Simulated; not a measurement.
# Cs2CdCl4, r2SCAN: a self-consistent calculation at fixed positions

Program: an electronic-structure code (development build), plane waves with its own PAW datasets. The cell is disordered. It was generated, and needn't be a real material.

## Input

Lengths are in Å, energies in eV and positions fractional. Keys for the starting density, mixing and convergence are left out.

```yaml
crystal:
  lattice:
    - [5.806581, 0.412268, 0.507772]
    - [-1.228727, 6.209498, 0.269442]
    - [0.350113, -0.628577, 6.538243]
  atoms:
    - { symbol: Cs, position: [0.855863, 0.022557, 0.157195] }
    - { symbol: Cs, position: [0.359937, 0.831941, 0.668042] }
    - { symbol: Cd, position: [0.832758, 0.503017, 0.881572] }
    - { symbol: Cl, position: [0.914049, 0.130233, 0.656472] }
    - { symbol: Cl, position: [0.6144, 0.373445, 0.539003] }
    - { symbol: Cl, position: [0.314377, 0.718082, 0.166021] }
    - { symbol: Cl, position: [0.313544, 0.356815, 0.299105] }
kpoints:
  mp_grid: { grid: [3, 3, 3], shift: [0.5, 0.5, 0.5] }
magnetization:
  spin_polarized: false
scf:
  occupations: { method: fermi_dirac, width: 0.0211 }
  lower_state_search: "off"
hamiltonian:
  pseudopotentials: { kind: paw }
  xc: r2scan
basis:
  ecutwfc: 500
```

## Result

- Free energy: -23980.6727 eV per cell, -3425.8104 eV per atom (its zero depends on the PAW datasets)
- Energy extrapolated to zero smearing: -23980.6726 eV per cell
- Valence electrons: 66
- k-points at the start of the run: 14
- Spin: not polarised

Electrons near each atom are the smooth valence density's integral over a sphere (radii in Å: Cs 1.40, Cd 1.40, Cl 1.28). The spheres may overlap, only waves up to 11 Å⁻¹ are summed, and the values aren't ionic charges.

| Atom | Electrons |
|---|---|
| Cs 1 | 6.69 |
| Cs 2 | 6.69 |
| Cd 3 | 18.54 |
| Cl 4 | 6.24 |
| Cl 5 | 6.13 |
| Cl 6 | 6.19 |
| Cl 7 | 6.12 |

Long-wave Fourier components of the smooth valence density, as its integral over the cell times exp(-iG·r), in electrons:

| h k l | d, Å | Re | Im |
|---|---|---|---|
| 0 0 1 | 6.513 | 5.55 | 7.93 |
| 0 1 0 | 6.283 | -13.0 | -2.27 |
| 1 0 0 | 5.755 | 4.69 | 11.4 |
| 0 1 -1 | 4.631 | -8.29 | 14.4 |
| 1 0 1 | 4.611 | -4.22 | 15.5 |
| 1 -1 0 | 4.505 | -8.25 | -4.54 |
| 0 1 1 | 4.420 | -8.54 | 0.07 |
| 1 0 -1 | 4.065 | 23.6 | 2.23 |
| 1 1 0 | 4.024 | 8.94 | -12.4 |
| 1 -1 1 | 3.958 | 6.40 | -16.2 |
| 1 1 1 | 3.516 | 9.29 | -10.6 |
| 1 -1 -1 | 3.495 | -17.5 | 4.31 |
| 1 1 -1 | 3.337 | -24.8 | -3.71 |
| 0 0 2 | 3.256 | -5.25 | 1.21 |

This state isn't known to be the ground state.
